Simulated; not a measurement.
# Fe3In2Be6, PBE: a self-consistent calculation at fixed positions

Program: an electronic-structure code (development build), plane waves with its own PAW datasets. The cell is a known structure type with other elements put in, at an estimated volume. It was generated, and needn't be a real material.

## Input

Lengths are in Å, energies in eV and positions fractional. Keys for the starting density, mixing and convergence are left out.

```yaml
crystal:
  lattice:
    - [0.0, 3.606131, 0.0]
    - [3.606131, 0.0, 0.0]
    - [1.803065, 1.803065, -9.346965]
  atoms:
    - { symbol: Fe, position: [0.5, 0.5, 0.0] }
    - { symbol: Fe, position: [0.3167, 0.3167, 0.3666] }
    - { symbol: Fe, position: [0.6833, 0.6833, 0.6334] }
    - { symbol: In, position: [0.1019, 0.1019, 0.7962] }
    - { symbol: In, position: [0.8981, 0.8981, 0.2038] }
    - { symbol: Be, position: [0.584, 0.084, 0.832] }
    - { symbol: Be, position: [0.084, 0.584, 0.832] }
    - { symbol: Be, position: [0.416, 0.916, 0.168] }
    - { symbol: Be, position: [0.916, 0.416, 0.168] }
    - { symbol: Be, position: [0.2, 0.2, 0.6] }
    - { symbol: Be, position: [0.8, 0.8, 0.4] }
kpoints:
  mp_grid: { grid: [5, 5, 2], shift: [0.5, 0.5, 0.5] }
magnetization:
  spin_polarized: false
scf:
  occupations: { method: fermi_dirac }
  lower_state_search: "off"
hamiltonian:
  pseudopotentials: { kind: paw }
  xc: pbe
basis:
  ecutwfc: 420
```

## Result

- Free energy: -25167.2246 eV per cell, -2287.9295 eV per atom (its zero depends on the PAW datasets)
- Energy extrapolated to zero smearing: -25167.0420 eV per cell
- Valence electrons: 86
- k-points at the start of the run: 15
- Spin: not polarised

Electrons near each atom are the smooth valence density's integral over a sphere (radii in Å: Fe 1.40, In 1.40, Be 1.31). The spheres may overlap, only waves up to 11 Å⁻¹ are summed, and the values aren't ionic charges.

| Atom | Electrons |
|---|---|
| Fe 1 | 15.66 |
| Fe 2 | 15.52 |
| Fe 3 | 15.52 |
| In 4 | 12.97 |
| In 5 | 12.97 |
| Be 6 | 3.63 |
| Be 7 | 3.63 |
| Be 8 | 3.63 |
| Be 9 | 3.63 |
| Be 10 | 2.64 |
| Be 11 | 2.64 |

Long-wave Fourier components of the smooth valence density, as its integral over the cell times exp(-iG·r), in electrons:

| h k l | d, Å | Re | Im |
|---|---|---|---|
| 0 0 1 | 9.347 | 2.41 | 0.00 |
| 0 0 2 | 4.673 | -7.71 | 0.00 |
| 0 1 0 | 3.541 | -8.32 | 0.00 |
| 1 0 0 | 3.541 | -8.32 | 0.00 |
| 0 1 1 | 3.541 | -8.32 | 0.00 |
| 1 0 1 | 3.541 | -8.32 | 0.00 |
| 0 1 2 | 3.121 | 4.19 | 0.00 |
| 0 1 -1 | 3.121 | 4.19 | 0.00 |
| 1 0 2 | 3.121 | 4.19 | 0.00 |
| 1 0 -1 | 3.121 | 4.19 | 0.00 |
| 0 0 3 | 3.116 | 16.2 | 0.00 |
| 0 1 3 | 2.595 | -40.8 | 0.00 |
| 0 1 -2 | 2.595 | -40.8 | 0.00 |
| 1 0 3 | 2.595 | -40.8 | 0.00 |

This state isn't known to be the ground state.
